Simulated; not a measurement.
# YbCoO2, a composed functional: a self-consistent calculation at fixed positions

Program: an electronic-structure code (development build), plane waves with its own PAW datasets. The cell is a known structure type with other elements put in, at an estimated volume. It was generated, and needn't be a real material.

## Input

Lengths are in Å, energies in eV and positions fractional. Keys for the starting density, mixing and convergence are left out.

```yaml
crystal:
  lattice:
    - [1.52315571, 2.63818205, 0.0]
    - [-1.52315571, 2.63818205, 0.0]
    - [0.0, -1.75878803, 5.06874942]
  atoms:
    - { symbol: Yb, position: [0.0, 0.0, 0.0] }
    - { symbol: Co, position: [0.5, 0.5, 0.5] }
    - { symbol: O, position: [0.2397, 0.2397, 0.7191] }
    - { symbol: O, position: [0.7603, 0.7603, 0.2809] }
kpoints:
  mp_grid: { grid: [7, 7, 4], shift: [0.0, 0.0, 0.0] }
magnetization:
  spin_polarized: false
scf:
  occupations: { method: cold, width: 0.0878 }
  lower_state_search: "off"
hamiltonian:
  pseudopotentials: { kind: paw }
  xc: { exchange: b88, correlation: pbe }
basis:
  ecutwfc: 420
```

## Result

- Free energy: -20100.7909 eV per cell, -5025.1977 eV per atom (its zero depends on the PAW datasets)
- Energy extrapolated to zero smearing: -20100.7857 eV per cell
- Valence electrons: 53
- k-points at the start of the run: 60
- Spin: not polarised

Electrons near each atom are the smooth valence density's integral over a sphere (radii in Å: Yb 1.40, Co 1.39, O 0.95). The spheres may overlap, only waves up to 11 Å⁻¹ are summed, and the values aren't ionic charges.

| Atom | Electrons |
|---|---|
| Yb 1 | 22.59 |
| Co 2 | 16.95 |
| O 3 | 5.76 |
| O 4 | 5.76 |

Long-wave Fourier components of the smooth valence density, as its integral over the cell times exp(-iG·r), in electrons:

| h k l | d, Å | Re | Im |
|---|---|---|---|
| 0 0 1 | 5.069 | 3.39 | 0.00 |
| 0 1 0 | 2.599 | 3.89 | 0.00 |
| 1 0 0 | 2.599 | 3.89 | 0.00 |
| 1 1 -1 | 2.599 | 3.89 | 0.00 |
| 0 0 2 | 2.534 | 18.9 | 0.00 |
| 0 1 -1 | 2.492 | 18.2 | 0.00 |
| 1 0 -1 | 2.492 | 18.2 | 0.00 |
| 1 1 0 | 2.492 | 18.2 | 0.00 |
| 0 1 1 | 2.167 | 29.7 | 0.00 |
| 1 0 1 | 2.167 | 29.7 | 0.00 |
| 1 1 -2 | 2.167 | 29.7 | 0.00 |
| 0 1 -2 | 1.993 | 4.08 | 0.00 |
| 1 0 -2 | 1.993 | 4.08 | 0.00 |
| 1 1 1 | 1.993 | 4.08 | 0.00 |

This state isn't known to be the ground state.
